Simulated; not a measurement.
# Ba2Ge2Hf2, a composed functional: a self-consistent calculation at fixed positions

Program: an electronic-structure code (development build), plane waves with its own PAW datasets. The cell is a known structure type with other elements put in, then strained and with its atoms displaced. It was generated, and needn't be a real material.

## Input

Lengths are in Å, energies in eV and positions fractional. Keys for the starting density, mixing and convergence are left out.

```yaml
crystal:
  lattice:
    - [4.831786, 0.057537, 0.019925]
    - [-2.366064, 3.927762, -0.145771]
    - [0.03985, -0.313636, 8.675441]
  atoms:
    - { symbol: Ba, position: [0.986046, 0.998734, 0.998894] }
    - { symbol: Ba, position: [0.998372, 0.998, 0.494408] }
    - { symbol: Ge, position: [0.358598, 0.678669, 0.757558] }
    - { symbol: Ge, position: [0.64057, 0.320983, 0.249391] }
    - { symbol: Hf, position: [0.336881, 0.655836, 0.255597] }
    - { symbol: Hf, position: [0.644391, 0.327158, 0.752201] }
kpoints:
  mp_grid: { grid: [4, 5, 2], shift: [0.0, 0.5, 0.5] }
magnetization:
  spin_polarized: false
scf:
  occupations: { method: fermi_dirac }
  lower_state_search: "off"
hamiltonian:
  pseudopotentials: { kind: paw }
  xc: { exchange: r2scan, correlation: pbe }
basis:
  ecutwfc: 500
```

## Result

- Free energy: -51993.2994 eV per cell, -8665.5499 eV per atom (its zero depends on the PAW datasets)
- Energy extrapolated to zero smearing: -51993.2084 eV per cell
- Valence electrons: 100
- k-points at the start of the run: 20
- Spin: not polarised

Electrons near each atom are the smooth valence density's integral over a sphere (radii in Å: Ba 1.40, Ge 1.40, Hf 1.40). The spheres may overlap, only waves up to 11 Å⁻¹ are summed, and the values aren't ionic charges.

| Atom | Electrons |
|---|---|
| Ba 1 | 7.47 |
| Ba 2 | 7.46 |
| Ge 3 | 13.21 |
| Ge 4 | 13.20 |
| Hf 5 | 23.97 |
| Hf 6 | 23.98 |

Long-wave Fourier components of the smooth valence density, as its integral over the cell times exp(-iG·r), in electrons:

| h k l | d, Å | Re | Im |
|---|---|---|---|
| 0 0 1 | 8.659 | 0.17 | -0.24 |
| 0 0 2 | 4.330 | -53.5 | 3.54 |
| 1 0 0 | 4.167 | -27.1 | -0.89 |
| 1 -1 0 | 4.075 | -15.9 | 0.31 |
| 0 1 0 | 3.948 | -20.0 | -1.00 |
| 1 0 -1 | 3.798 | 15.2 | 2.84 |
| 1 -1 1 | 3.753 | 15.8 | -0.02 |
| 1 0 1 | 3.714 | -15.3 | -1.18 |
| 0 1 -1 | 3.692 | -13.8 | -2.06 |
| 1 -1 -1 | 3.625 | -15.7 | -0.09 |
| 0 1 1 | 3.500 | 13.4 | 1.22 |
| 1 0 -2 | 3.046 | 37.8 | 2.67 |
| 1 -1 2 | 3.036 | 28.1 | -0.37 |
| 0 1 -2 | 3.026 | 34.6 | 2.10 |

This state isn't known to be the ground state.
